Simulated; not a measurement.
# Ce12Al4, r2SCAN: a self-consistent calculation at fixed positions

Program: an electronic-structure code (development build), plane waves with its own PAW datasets. The cell is strained, with displaced atoms. It was generated, and needn't be a real material.

## Input

Lengths are in Å, energies in eV and positions fractional. Keys for the starting density, mixing and convergence are left out.

```yaml
crystal:
  lattice:
    - [12.65827279, 1.715e-05, 0.00143331]
    - [7.35e-06, 5.42280767, 0.000194]
    - [0.0384023, 0.00024881, 6.95411365]
  atoms:
    - { symbol: Ce, position: [0.65162296, 0.25892238, 0.50167372] }
    - { symbol: Ce, position: [0.34803095, 0.73841407, 0.49832781] }
    - { symbol: Ce, position: [0.18946743, 0.24658303, 0.03949086] }
    - { symbol: Ce, position: [0.8178729, 0.75468395, 0.97164051] }
    - { symbol: Ce, position: [0.44140608, 0.26690791, 0.78786148] }
    - { symbol: Ce, position: [0.56152668, 0.73792186, 0.19369462] }
    - { symbol: Al, position: [0.16033998, 0.23504017, 0.5104954] }
    - { symbol: Al, position: [0.84577018, 0.75515955, 0.50715913] }
    - { symbol: Ce, position: [0.93785744, 0.24751436, 0.20544343] }
    - { symbol: Ce, position: [0.061005, 0.75528623, 0.78453284] }
    - { symbol: Al, position: [0.69357681, 0.27459603, 0.95677602] }
    - { symbol: Al, position: [0.31184, 0.75145385, 0.05663982] }
    - { symbol: Ce, position: [0.40697003, 0.23968615, 0.24666817] }
    - { symbol: Ce, position: [0.5975517, 0.74196068, 0.72191357] }
    - { symbol: Ce, position: [0.92189632, 0.24674681, 0.73713048] }
    - { symbol: Ce, position: [0.07211228, 0.74875182, 0.26775614] }
kpoints:
  mp_grid: { grid: [2, 4, 3], shift: [0.5, 0.0, 0.0] }
magnetization:
  spin_polarized: false
scf:
  occupations: { method: fermi_dirac }
  lower_state_search: standard
hamiltonian:
  pseudopotentials: { kind: paw }
  xc: r2scan
basis:
  ecutwfc: 500
```

## Result

- Free energy: -81237.7982 eV per cell, -5077.3624 eV per atom (its zero depends on the PAW datasets)
- Energy extrapolated to zero smearing: -81236.8195 eV per cell
- Valence electrons: 156
- k-points at the start of the run: 12
- Spin: not polarised

Electrons near each atom are the smooth valence density's integral over a sphere (radii in Å: Ce 1.40, Al 1.40). The spheres may overlap, only waves up to 11 Å⁻¹ are summed, and the values aren't ionic charges.

| Atom | Electrons |
|---|---|
| Ce 1 | 9.39 |
| Ce 2 | 9.36 |
| Ce 3 | 9.41 |
| Ce 4 | 9.42 |
| Ce 5 | 9.39 |
| Ce 6 | 9.38 |
| Al 7 | 1.82 |
| Al 8 | 1.86 |
| Ce 9 | 9.40 |
| Ce 10 | 9.38 |
| Al 11 | 1.95 |
| Al 12 | 1.96 |
| Ce 13 | 9.49 |
| Ce 14 | 9.49 |
| Ce 15 | 9.42 |
| Ce 16 | 9.41 |

Long-wave Fourier components of the smooth valence density, as its integral over the cell times exp(-iG·r), in electrons:

| h k l | d, Å | Re | Im |
|---|---|---|---|
| 1 0 0 | 12.658 | -1.79 | 0.67 |
| 0 0 1 | 6.954 | 6.54 | -0.24 |
| 2 0 0 | 6.329 | 21.1 | 0.84 |
| 1 0 1 | 6.109 | 2.28 | -0.23 |
| 1 0 -1 | 6.080 | 23.4 | -0.19 |
| 0 1 0 | 5.423 | -1.67 | 0.03 |
| 1 1 0 | 4.985 | -0.33 | 0.09 |
| 1 -1 0 | 4.985 | 5.92 | -1.33 |
| 2 0 1 | 4.694 | -0.84 | 2.06 |
| 2 0 -1 | 4.668 | -2.43 | 1.83 |
| 0 1 1 | 4.277 | -1.48 | -2.02 |
| 0 1 -1 | 4.276 | 2.86 | -0.42 |
| 3 0 0 | 4.219 | 5.30 | 1.27 |
| 2 1 0 | 4.118 | 15.5 | 1.28 |

This state isn't known to be the ground state.
